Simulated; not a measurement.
# OsO3, a composed functional: a self-consistent calculation at fixed positions

Program: an electronic-structure code (development build), plane waves with its own PAW datasets. The system is an isolated atom, molecule or cluster in a periodic box.

## Input

Lengths are in Å, energies in eV and positions fractional. Keys for the starting density, mixing and convergence are left out.

```yaml
crystal:
  lattice:
    - [13.437876, 0.0, 0.0]
    - [0.0, 13.732694, 0.0]
    - [0.0, 0.0, 14.313007]
  atoms:
    - { symbol: Os, position: [0.482310094, 0.492197364, 0.522815611], spin: 2 }
    - { symbol: O, position: [0.420224091, 0.411202578, 0.605469411] }
    - { symbol: O, position: [0.44912469, 0.497959464, 0.394530589] }
    - { symbol: O, position: [0.579775909, 0.588797422, 0.574248049] }
kpoints:
  mp_grid: { grid: [1, 1, 1], shift: [0.0, 0.0, 0.0] }
magnetization:
  spin_polarized: true
scf:
  occupations: { method: fermi_dirac }
hamiltonian:
  pseudopotentials: { kind: paw }
  xc:
    exchange: { pbe: { weight: 1.0, kappa: 0.594, mu: 0.2656 } }
    correlation: pbesol
basis:
  ecutwfc: 420
```

## Result

- Free energy: -13159.5109 eV per cell, -3289.8777 eV per atom (its zero depends on the PAW datasets)
- Energy extrapolated to zero smearing: -13159.5059 eV per cell
- Valence electrons: 34
- k-points at the start of the run: 1
- Spin: collinear, with every site's spin moment under 0.01 μB

Electrons near each atom are the smooth valence density's integral over a sphere (radii in Å: Os 1.40, O 0.95). The spheres may overlap, only waves up to 11 Å⁻¹ are summed, and the values aren't ionic charges.

| Atom | Electrons |
|---|---|
| Os 1 | 14.84 |
| O 2 | 5.47 |
| O 3 | 5.41 |
| O 4 | 5.33 |

Long-wave Fourier components of the smooth valence density, as its integral over the cell times exp(-iG·r), in electrons:

| h k l | d, Å | Re | Im |
|---|---|---|---|
| 0 0 1 | 14.313 | -29.9 | 4.88 |
| 0 1 0 | 13.733 | -31.3 | -0.79 |
| 1 0 0 | 13.438 | -31.3 | -3.54 |
| 0 1 1 | 9.909 | 28.2 | -3.38 |
| 0 1 -1 | 9.909 | 27.0 | 4.21 |
| 1 0 1 | 9.797 | 27.1 | -1.39 |
| 1 0 -1 | 9.797 | 28.0 | 6.91 |
| 1 1 0 | 9.605 | 25.8 | 4.22 |
| 1 -1 0 | 9.605 | 32.0 | 2.70 |
| 1 1 1 | 7.975 | -22.9 | -1.54 |
| 1 1 -1 | 7.975 | -23.0 | -4.81 |
| 1 -1 1 | 7.975 | -27.1 | 2.50 |
| 1 -1 -1 | 7.975 | -29.2 | -7.10 |
| 0 0 2 | 7.157 | 19.5 | -8.55 |

This state isn't known to be the ground state.
